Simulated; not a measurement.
# Rh2Si2Gd2, PBE: a self-consistent calculation at fixed positions

Program: an electronic-structure code (development build), plane waves with its own PAW datasets. The cell is a known structure type with other elements put in, then strained and with its atoms displaced. It was generated, and needn't be a real material.

## Input

Lengths are in Å, energies in eV and positions fractional. Keys for the starting density, mixing and convergence are left out.

```yaml
crystal:
  lattice:
    - [4.245059, -0.076444, -0.033901]
    - [-0.076444, 3.844096, -0.126017]
    - [-0.053504, -0.198885, 6.499779]
  atoms:
    - { symbol: Rh, position: [0.74529, 0.215557, 0.986435], spin: 1.0 }
    - { symbol: Rh, position: [0.308938, 0.761143, 0.000576], spin: 1.0 }
    - { symbol: Si, position: [0.229007, 0.236285, 0.195002], spin: 0.0 }
    - { symbol: Si, position: [0.759322, 0.739874, 0.865612], spin: 0.0 }
    - { symbol: Gd, position: [0.246011, 0.284339, 0.694759], spin: 7.0 }
    - { symbol: Gd, position: [0.741723, 0.689197, 0.305524], spin: 7.0 }
kpoints:
  mp_grid: { grid: [4, 5, 3], shift: [0.0, 0.5, 0.5] }
magnetization:
  spin_polarized: true
scf:
  occupations: { method: fermi_dirac }
hamiltonian:
  pseudopotentials: { kind: paw }
  xc: pbe
basis:
  ecutwfc: 420
```

## Result

- Free energy: -32742.9278 eV per cell, -5457.1546 eV per atom (its zero depends on the PAW datasets)
- Energy extrapolated to zero smearing: -32742.8521 eV per cell
- Valence electrons: 78
- k-points at the start of the run: 31
- Spin: collinear
- Total spin moment of the cell: about 14.7 μB

Electrons near each atom are the smooth valence density's integral over a sphere (radii in Å: Rh 1.40, Si 1.40, Gd 1.40). The spheres may overlap, only waves up to 11 Å⁻¹ are summed, and the values aren't ionic charges. The spin moments are the program's own, from other spheres that don't overlap.

| Atom | Electrons | Spin moment, μB |
|---|---|---|
| Rh 1 | 17.26 | 0.02 |
| Rh 2 | 17.16 | 0.02 |
| Si 3 | 3.99 | -0.01 |
| Si 4 | 5.27 | -0.01 |
| Gd 5 | 15.93 | 6.93 |
| Gd 6 | 15.97 | 6.95 |

Long-wave Fourier components of the smooth valence density, as its integral over the cell times exp(-iG·r), in electrons:

| h k l | d, Å | Re | Im |
|---|---|---|---|
| 0 0 1 | 6.489 | 23.0 | 0.64 |
| 1 0 0 | 4.242 | -5.19 | 0.92 |
| 0 1 0 | 3.836 | -3.70 | -0.36 |
| 1 0 -1 | 3.580 | -23.1 | 0.62 |
| 1 0 1 | 3.522 | 13.8 | 2.05 |
| 0 1 -1 | 3.399 | -13.4 | -0.75 |
| 0 0 2 | 3.244 | 4.10 | 2.48 |
| 0 1 1 | 3.214 | 24.0 | 2.62 |
| 1 -1 0 | 2.902 | 1.16 | 4.16 |
| 1 1 0 | 2.792 | -1.26 | -4.30 |
| 1 -1 1 | 2.685 | -29.1 | 4.28 |
| 1 1 -1 | 2.621 | 28.5 | -1.32 |
| 1 -1 -1 | 2.614 | -18.7 | 5.51 |
| 1 0 -2 | 2.600 | 10.7 | 1.46 |

This state isn't known to be the ground state.
